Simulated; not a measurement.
# Au4In6Rb, PBE with spin-orbit coupling: a self-consistent calculation at fixed positions

Program: an electronic-structure code (development build), plane waves with its own PAW datasets. The cell matches entry 4339090 of the Crystallography Open Database, at 1.050 times its volume per atom.

## Input

Lengths are in Å, energies in eV and positions fractional. Keys for the starting density, mixing and convergence are left out.

```yaml
crystal:
  lattice:
    - [8.210378, 0.0, 0.0]
    - [-4.105189, 7.1104, 0.0]
    - [0.0, 0.0, 4.558758]
  atoms:
    - { symbol: Au, position: [0.3333, 0.6667, 0.0] }
    - { symbol: Au, position: [0.79309, 0.20691, 0.5] }
    - { symbol: Au, position: [0.41382, 0.20691, 0.5] }
    - { symbol: Au, position: [0.79309, 0.58618, 0.5] }
    - { symbol: In, position: [0.1965, 0.8035, 0.5] }
    - { symbol: In, position: [0.607, 0.8035, 0.5] }
    - { symbol: In, position: [0.1965, 0.393, 0.5] }
    - { symbol: In, position: [0.53468, 0.46532, 0.0] }
    - { symbol: In, position: [0.93064, 0.46532, 0.0] }
    - { symbol: In, position: [0.53468, 0.06936, 0.0] }
    - { symbol: Rb, position: [0.0, 0.0, 0.0] }
kpoints:
  mp_grid: { grid: [3, 3, 4], shift: [0.0, 0.0, 0.5] }
magnetization:
  noncollinear: true
  spin_orbit: true
scf:
  occupations: { method: gaussian, width: 0.2903 }
hamiltonian:
  pseudopotentials: { kind: paw_fr }
  xc: pbe
basis:
  ecutwfc: 420
```

## Result

- Free energy: -89616.7172 eV per cell, -8146.9743 eV per atom (its zero depends on the PAW datasets)
- Energy extrapolated to zero smearing: -89616.6353 eV per cell
- Valence electrons: 163
- k-points at the start of the run: 8
- Spin: spinor wavefunctions, with every site's spin moment under 0.01 μB

Electrons near each atom are the smooth valence density's integral over a sphere (radii in Å: Au 1.40, In 1.40, Rb 1.40). The spheres may overlap, only waves up to 11 Å⁻¹ are summed, and the values aren't ionic charges.

| Atom | Electrons |
|---|---|
| Au 1 | 17.87 |
| Au 2 | 17.82 |
| Au 3 | 17.82 |
| Au 4 | 17.82 |
| In 5 | 11.41 |
| In 6 | 11.41 |
| In 7 | 11.41 |
| In 8 | 11.43 |
| In 9 | 11.43 |
| In 10 | 11.43 |
| Rb 11 | 7.49 |

Long-wave Fourier components of the smooth valence density, as its integral over the cell times exp(-iG·r), in electrons:

| h k l | d, Å | Re | Im |
|---|---|---|---|
| 0 1 0 | 7.110 | -20.2 | -4.72 |
| 1 0 0 | 7.110 | -20.2 | 4.72 |
| 1 -1 0 | 7.110 | -20.2 | -4.72 |
| 0 0 1 | 4.559 | -24.4 | 0.00 |
| 1 1 0 | 4.105 | 1.56 | 0.00 |
| 1 -2 0 | 4.105 | 1.56 | 0.01 |
| 2 -1 0 | 4.105 | 1.56 | 0.01 |
| 0 1 1 | 3.838 | -5.54 | 12.7 |
| 0 1 -1 | 3.838 | -5.54 | 12.7 |
| 1 0 1 | 3.838 | -5.54 | -12.7 |
| 1 0 -1 | 3.838 | -5.54 | -12.7 |
| 1 -1 1 | 3.838 | -5.54 | 12.7 |
| 1 -1 -1 | 3.838 | -5.54 | 12.7 |
| 0 2 0 | 3.555 | -8.71 | -17.4 |

This state isn't known to be the ground state.
